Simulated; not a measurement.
# Au4Pr4Pb2, PBE: a self-consistent calculation at fixed positions

Program: an electronic-structure code (development build), plane waves with its own PAW datasets. The cell is a known structure type with other elements put in, then strained and with its atoms displaced. It was generated, and needn't be a real material.

## Input

Lengths are in Å, energies in eV and positions fractional. Keys for the starting density, mixing and convergence are left out.

```yaml
crystal:
  lattice:
    - [8.222623, 0.041287, 0.020549]
    - [0.041287, 8.234173, 0.018744]
    - [0.009509, 0.008674, 3.840102]
  atoms:
    - { symbol: Au, position: [0.342112, 0.876486, 0.00876] }
    - { symbol: Au, position: [0.1427, 0.380206, 0.045264] }
    - { symbol: Au, position: [0.629381, 0.141891, 0.031979] }
    - { symbol: Au, position: [0.867208, 0.616841, 0.02431] }
    - { symbol: Pr, position: [0.172038, 0.66587, 0.459245] }
    - { symbol: Pr, position: [0.338963, 0.183106, 0.552215] }
    - { symbol: Pr, position: [0.847378, 0.320644, 0.520075] }
    - { symbol: Pr, position: [0.6753, 0.82016, 0.479938] }
    - { symbol: Pb, position: [0.988737, 0.017456, 0.976987] }
    - { symbol: Pb, position: [0.500044, 0.489382, 0.947589] }
kpoints:
  mp_grid: { grid: [3, 3, 5], shift: [0.0, 0.5, 0.5] }
magnetization:
  spin_polarized: false
scf:
  occupations: { method: fermi_dirac }
  lower_state_search: "off"
hamiltonian:
  pseudopotentials: { kind: paw }
  xc: pbe
basis:
  ecutwfc: 420
```

## Result

- Free energy: -104152.8949 eV per cell, -10415.2895 eV per atom (its zero depends on the PAW datasets)
- Energy extrapolated to zero smearing: -104151.9591 eV per cell
- Valence electrons: 156
- k-points at the start of the run: 23
- Spin: not polarised

Electrons near each atom are the smooth valence density's integral over a sphere (radii in Å: Au 1.40, Pr 1.40, Pb 1.40). The spheres may overlap, only waves up to 11 Å⁻¹ are summed, and the values aren't ionic charges.

| Atom | Electrons |
|---|---|
| Au 1 | 17.88 |
| Au 2 | 17.97 |
| Au 3 | 17.90 |
| Au 4 | 17.92 |
| Pr 5 | 10.46 |
| Pr 6 | 10.44 |
| Pr 7 | 10.44 |
| Pr 8 | 10.39 |
| Pb 9 | 12.04 |
| Pb 10 | 12.05 |

Long-wave Fourier components of the smooth valence density, as its integral over the cell times exp(-iG·r), in electrons:

| h k l | d, Å | Re | Im |
|---|---|---|---|
| 0 1 0 | 8.234 | -3.49 | -4.41 |
| 1 0 0 | 8.222 | 1.77 | -2.01 |
| 1 1 0 | 5.847 | -14.1 | 2.13 |
| 1 -1 0 | 5.789 | -16.6 | -1.96 |
| 0 2 0 | 4.117 | -0.46 | -1.03 |
| 2 0 0 | 4.111 | -7.13 | 2.11 |
| 0 0 1 | 3.840 | 43.9 | -4.81 |
| 1 2 0 | 3.696 | 26.1 | -3.43 |
| 2 1 0 | 3.693 | -16.5 | -4.39 |
| 1 -2 0 | 3.667 | -19.0 | -0.47 |
| 2 -1 0 | 3.663 | 13.9 | 7.42 |
| 0 1 1 | 3.486 | 2.33 | -0.48 |
| 1 0 1 | 3.486 | 0.61 | -5.65 |
| 0 1 -1 | 3.474 | -2.97 | -3.48 |

This state isn't known to be the ground state.
